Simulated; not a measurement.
# YCrO3, a composed functional: a self-consistent calculation at fixed positions

Program: an electronic-structure code (development build), plane waves with its own PAW datasets. The cell is a known structure type with other elements put in, then strained and with its atoms displaced. It was generated, and needn't be a real material.

## Input

Lengths are in Å, energies in eV and positions fractional. Keys for the starting density, mixing and convergence are left out.

```yaml
crystal:
  lattice:
    - [2.575177, 2.605844, 0.007852]
    - [2.575081, -2.60575, -0.000661]
    - [-0.005122, -0.005992, -3.674234]
  atoms:
    - { symbol: "Y", position: [0.524149, 0.53196, 0.983933], spin: 0.0 }
    - { symbol: Cr, position: [0.003227, 0.994877, 0.514214], spin: 3.0 }
    - { symbol: O, position: [0.013323, 0.993933, 0.989821], spin: 0.0 }
    - { symbol: O, position: [0.505129, 0.968846, 0.485966], spin: 0.0 }
    - { symbol: O, position: [0.982476, 0.49937, 0.505505], spin: 0.0 }
kpoints:
  mp_grid: { grid: [5, 5, 5], shift: [0, 0, 0] }
magnetization:
  spin_polarized: true
scf:
  occupations: { method: fermi_dirac }
hamiltonian:
  pseudopotentials: { kind: paw }
  xc:
    exchange: pbe
    correlation: pbe
    exx: { coeff: 0.282, omega: 0.155 }
basis:
  ecutwfc: 420
```

## Result

- Free energy: -8935.5987 eV per cell, -1787.1197 eV per atom (its zero depends on the PAW datasets)
- Energy extrapolated to zero smearing: -8935.5987 eV per cell
- Valence electrons: 43
- k-points at the start of the run: 63
- Spin: collinear
- Total spin moment of the cell: about 3.0 μB

Electrons near each atom are the smooth valence density's integral over a sphere (radii in Å: Y 1.40, Cr 1.40, O 0.95). The spheres may overlap, only waves up to 11 Å⁻¹ are summed, and the values aren't ionic charges. The spin moments are the program's own, from other spheres that don't overlap.

| Atom | Electrons | Spin moment, μB |
|---|---|---|
| Y 1 | 8.73 | 0.02 |
| Cr 2 | 15.88 | 2.15 |
| O 3 | 5.92 | 0.05 |
| O 4 | 5.92 | 0.04 |
| O 5 | 5.92 | 0.04 |

Long-wave Fourier components of the smooth valence density, as the integral over the cell of the density times exp(-iG·r), in electrons:

| h k l | d, Å | Re | Im |
|---|---|---|---|
| 0 0 1 | 3.674 | -9.14 | 1.63 |
| 1 0 0 | 3.663 | 9.17 | 1.06 |
| 0 1 0 | 3.663 | 9.16 | 2.79 |
| 1 -1 0 | 2.606 | 8.77 | -0.23 |
| 1 0 -1 | 2.600 | -8.53 | -1.20 |
| 0 1 1 | 2.595 | -8.47 | 0.07 |
| 0 1 -1 | 2.594 | -8.36 | -0.11 |
| 1 0 1 | 2.589 | -8.56 | 0.99 |
| 1 1 0 | 2.575 | 8.39 | -2.74 |
| 1 -1 -1 | 2.129 | 5.89 | -1.63 |
| 1 -1 1 | 2.122 | 6.10 | 1.06 |
| 1 1 -1 | 2.111 | 5.71 | -1.71 |
| 1 1 1 | 2.106 | 5.83 | 0.93 |
| 0 0 2 | 1.837 | 16.2 | 0.04 |

This state isn't known to be the ground state. A hybrid can settle in a wrong state on a partly filled d or f shell, so these values are doubtful.
